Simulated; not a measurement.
# KCrF6Cs2, r2SCAN +U: a self-consistent calculation at fixed positions

Program: an electronic-structure code (development build), plane waves with its own PAW datasets. The cell matches entry 1532263 of the Crystallography Open Database, at 0.983 times its volume per atom.

## Input

Lengths are in Å, energies in eV and positions fractional. Keys for the starting density, mixing and convergence are left out.

```yaml
crystal:
  lattice:
    - [0.0, 4.475822, 4.475822]
    - [4.475822, 0.0, 4.475822]
    - [4.475822, 4.475822, 0.0]
  atoms:
    - { symbol: K, position: [0.5, 0.5, 0.5] }
    - { symbol: Cr, position: [0.0, 0.0, 0.0] }
    - { symbol: F, position: [0.785, 0.215, 0.215] }
    - { symbol: F, position: [0.215, 0.785, 0.215] }
    - { symbol: F, position: [0.215, 0.785, 0.785] }
    - { symbol: F, position: [0.785, 0.215, 0.785] }
    - { symbol: F, position: [0.215, 0.215, 0.785] }
    - { symbol: F, position: [0.785, 0.785, 0.215] }
    - { symbol: Cs, position: [0.25, 0.25, 0.25] }
    - { symbol: Cs, position: [0.75, 0.75, 0.75] }
kpoints:
  mp_grid: { grid: [4, 4, 4], shift: [0.0, 0.0, 0.0] }
magnetization:
  spin_polarized: true
scf:
  occupations: { method: gaussian, width: 0.0446 }
hamiltonian:
  pseudopotentials: { kind: paw }
  xc: r2scan
  hubbard:
    projectors: all-electron-ortho-atomic
    sites:
      - { species: Cr, l: d, u_eff: 6.35 }
      - { species: F, l: p, u_eff: 0.0 }
    v: [{ species: [Cr, F], l: [d, p], v: 1.15, r_cut: 2.31 }]
basis:
  ecutwfc: 500
```

## Result

- Free energy: -21167.6871 eV per cell, -2116.7687 eV per atom (its zero depends on the PAW datasets)
- Energy extrapolated to zero smearing: -21167.6871 eV per cell
- Valence electrons: 83
- k-points at the start of the run: 8
- Spin: collinear
- Total spin moment of the cell: about 3.0 μB

Electrons near each atom are the smooth valence density's integral over a sphere (radii in Å: K 1.40, Cr 1.40, F 0.96, Cs 1.40). The spheres may overlap, only waves up to 11 Å⁻¹ are summed, and the values aren't ionic charges. The spin moments are the program's own, from other spheres that don't overlap.

| Atom | Electrons | Spin moment, μB |
|---|---|---|
| K 1 | 7.90 | 0.00 |
| Cr 2 | 14.09 | 2.44 |
| F 3 | 6.76 | 0.01 |
| F 4 | 6.76 | 0.01 |
| F 5 | 6.76 | 0.01 |
| F 6 | 6.76 | 0.01 |
| F 7 | 6.76 | 0.01 |
| F 8 | 6.76 | 0.01 |
| Cs 9 | 6.69 | 0.00 |
| Cs 10 | 6.69 | 0.00 |

Long-wave Fourier components of the smooth valence density, as its integral over the cell times exp(-iG·r), in electrons:

| h k l | d, Å | Re | Im |
|---|---|---|---|
| 0 0 1 | 5.168 | 13.2 | 0.00 |
| 0 1 0 | 5.168 | 13.2 | 0.00 |
| 1 0 0 | 5.168 | 13.2 | 0.00 |
| 1 1 1 | 5.168 | 13.2 | 0.00 |
| 0 1 1 | 4.476 | 21.2 | 0.00 |
| 1 0 1 | 4.476 | 21.2 | 0.00 |
| 1 1 0 | 4.476 | 21.2 | 0.00 |
| 0 1 -1 | 3.165 | 12.1 | 0.00 |
| 1 0 -1 | 3.165 | 12.1 | 0.00 |
| 1 1 2 | 3.165 | 12.1 | 0.00 |
| 1 2 1 | 3.165 | 12.1 | 0.00 |
| 1 -1 0 | 3.165 | 12.1 | 0.00 |
| 2 1 1 | 3.165 | 12.1 | 0.00 |
| 0 1 2 | 2.699 | 2.11 | 0.00 |

This state isn't known to be the ground state.
